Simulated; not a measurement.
# Rb2Pa2F12, r2SCAN: a self-consistent calculation at fixed positions

Program: an electronic-structure code (development build), plane waves with its own PAW datasets. The cell matches entry 1008938 of the Crystallography Open Database, at 1.030 times its volume per atom.

## Input

Lengths are in Å, energies in eV and positions fractional. Keys for the starting density, mixing and convergence are left out.

```yaml
crystal:
  lattice:
    - [4.06367, 6.071546, 0.0]
    - [4.06367, -6.071546, 0.0]
    - [0.0, 0.0, -5.918357]
  atoms:
    - { symbol: Rb, position: [0.25, 0.75, 0.5468] }
    - { symbol: Rb, position: [0.75, 0.25, 0.4532] }
    - { symbol: Pa, position: [0.5, 0.0, 0.0] }
    - { symbol: Pa, position: [0.0, 0.5, 0.0] }
    - { symbol: F, position: [0.4294, 0.5706, 0.8541] }
    - { symbol: F, position: [0.0706, 0.9294, 0.8541] }
    - { symbol: F, position: [0.5706, 0.4294, 0.1459] }
    - { symbol: F, position: [0.9294, 0.0706, 0.1459] }
    - { symbol: F, position: [0.6855, 0.9263, 0.7524] }
    - { symbol: F, position: [0.8145, 0.5737, 0.7524] }
    - { symbol: F, position: [0.9263, 0.6855, 0.2476] }
    - { symbol: F, position: [0.5737, 0.8145, 0.2476] }
    - { symbol: F, position: [0.3145, 0.0737, 0.2476] }
    - { symbol: F, position: [0.1855, 0.4263, 0.2476] }
    - { symbol: F, position: [0.0737, 0.3145, 0.7524] }
    - { symbol: F, position: [0.4263, 0.1855, 0.7524] }
kpoints:
  mp_grid: { grid: [3, 3, 3], shift: [0.0, 0.0, 0.5] }
magnetization:
  spin_polarized: false
scf:
  occupations: { method: fermi_dirac }
  lower_state_search: "off"
hamiltonian:
  pseudopotentials: { kind: paw }
  xc: r2scan
basis:
  ecutwfc: 500
```

## Result

- Free energy: -43597.1953 eV per cell, -2724.8247 eV per atom (its zero depends on the PAW datasets)
- Energy extrapolated to zero smearing: -43597.1488 eV per cell
- Valence electrons: 128
- k-points at the start of the run: 8
- Spin: not polarised

Electrons near each atom are the smooth valence density's integral over a sphere (radii in Å: Rb 1.40, Pa 1.40, F 0.96). The spheres may overlap, only waves up to 11 Å⁻¹ are summed, and the values aren't ionic charges.

| Atom | Electrons |
|---|---|
| Rb 1 | 7.49 |
| Rb 2 | 7.49 |
| Pa 3 | 9.52 |
| Pa 4 | 9.52 |
| F 5 | 6.56 |
| F 6 | 6.56 |
| F 7 | 6.56 |
| F 8 | 6.56 |
| F 9 | 6.65 |
| F 10 | 6.65 |
| F 11 | 6.65 |
| F 12 | 6.65 |
| F 13 | 6.65 |
| F 14 | 6.65 |
| F 15 | 6.65 |
| F 16 | 6.65 |

Long-wave Fourier components of the smooth valence density, as the integral over the cell of the density times exp(-iG·r), in electrons:

| h k l | d, Å | Re | Im |
|---|---|---|---|
| 1 -1 0 | 6.072 | -12.2 | 0.00 |
| 0 0 1 | 5.918 | 22.2 | 0.00 |
| 0 1 1 | 4.451 | -0.32 | 0.00 |
| 0 1 -1 | 4.451 | 0.32 | 0.00 |
| 1 0 1 | 4.451 | 0.32 | 0.00 |
| 1 0 -1 | 4.451 | -0.32 | 0.00 |
| 1 -1 1 | 4.238 | 6.63 | 0.00 |
| 1 -1 -1 | 4.238 | 6.63 | 0.00 |
| 1 1 0 | 4.064 | -15.3 | 0.00 |
| 0 2 0 | 3.377 | 14.4 | 0.00 |
| 2 0 0 | 3.377 | 14.4 | 0.00 |
| 1 1 1 | 3.350 | -6.54 | 0.00 |
| 1 1 -1 | 3.350 | -6.54 | 0.00 |
| 1 -2 1 | 3.090 | 3.16 | 0.00 |

This state isn't known to be the ground state.
